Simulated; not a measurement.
# LiZnSb, a composed functional: a self-consistent calculation at fixed positions

Program: an electronic-structure code (development build), plane waves with its own PAW datasets. The cell is a known structure type with other elements put in, then strained and with its atoms displaced. It was generated, and needn't be a real material.

## Input

Lengths are in Å, energies in eV and positions fractional. Keys for the starting density, mixing and convergence are left out.

```yaml
crystal:
  lattice:
    - [-0.019626, 3.012756, 3.120531]
    - [3.001437, -0.045854, 3.146759]
    - [3.067013, 3.104561, -0.111431]
  atoms:
    - { symbol: Li, position: [0.783648, 0.775505, 0.742551] }
    - { symbol: Zn, position: [0.23812, 0.22166, 0.251976] }
    - { symbol: Sb, position: [0.000505, 0.960465, 0.059258] }
kpoints:
  mp_grid: { grid: [5, 5, 5], shift: [0.5, 0.5, 0.5] }
magnetization:
  spin_polarized: false
scf:
  occupations: { method: fermi_dirac }
  lower_state_search: "off"
hamiltonian:
  pseudopotentials: { kind: paw }
  xc:
    exchange: { pbe: { weight: 1.0, kappa: 1.115, mu: 0.2149 } }
    correlation: pbe
basis:
  ecutwfc: 420
```

## Result

- Free energy: -10010.7322 eV per cell, -3336.9107 eV per atom (its zero depends on the PAW datasets)
- Energy extrapolated to zero smearing: -10010.7318 eV per cell
- Valence electrons: 30
- k-points at the start of the run: 63
- Spin: not polarised

Electrons near each atom are the smooth valence density's integral over a sphere (radii in Å: Li 1.40, Zn 1.40, Sb 1.40). The spheres may overlap, only waves up to 11 Å⁻¹ are summed, and the values aren't ionic charges.

| Atom | Electrons |
|---|---|
| Li 1 | 2.88 |
| Zn 2 | 11.33 |
| Sb 3 | 13.39 |

Long-wave Fourier components of the smooth valence density, as the integral over the cell of the density times exp(-iG·r), in electrons:

| h k l | d, Å | Re | Im |
|---|---|---|---|
| 0 0 1 | 3.685 | 9.45 | -11.0 |
| 0 1 0 | 3.583 | 11.9 | -4.53 |
| 1 0 0 | 3.545 | 11.2 | -7.18 |
| 1 1 1 | 3.517 | 7.17 | 5.69 |
| 1 1 0 | 3.186 | -1.07 | 0.82 |
| 1 0 1 | 3.079 | -1.88 | -3.59 |
| 0 1 1 | 3.043 | -1.25 | -2.31 |
| 0 1 -1 | 2.264 | 13.9 | 4.88 |
| 1 0 -1 | 2.231 | 14.6 | 2.56 |
| 1 1 2 | 2.180 | 13.7 | -1.91 |
| 1 2 1 | 2.172 | 13.9 | 2.81 |
| 2 1 1 | 2.167 | 14.1 | 0.49 |
| 1 -1 0 | 2.149 | 14.4 | -2.34 |
| 1 1 -1 | 1.948 | 6.76 | -1.43 |

This state isn't known to be the ground state.
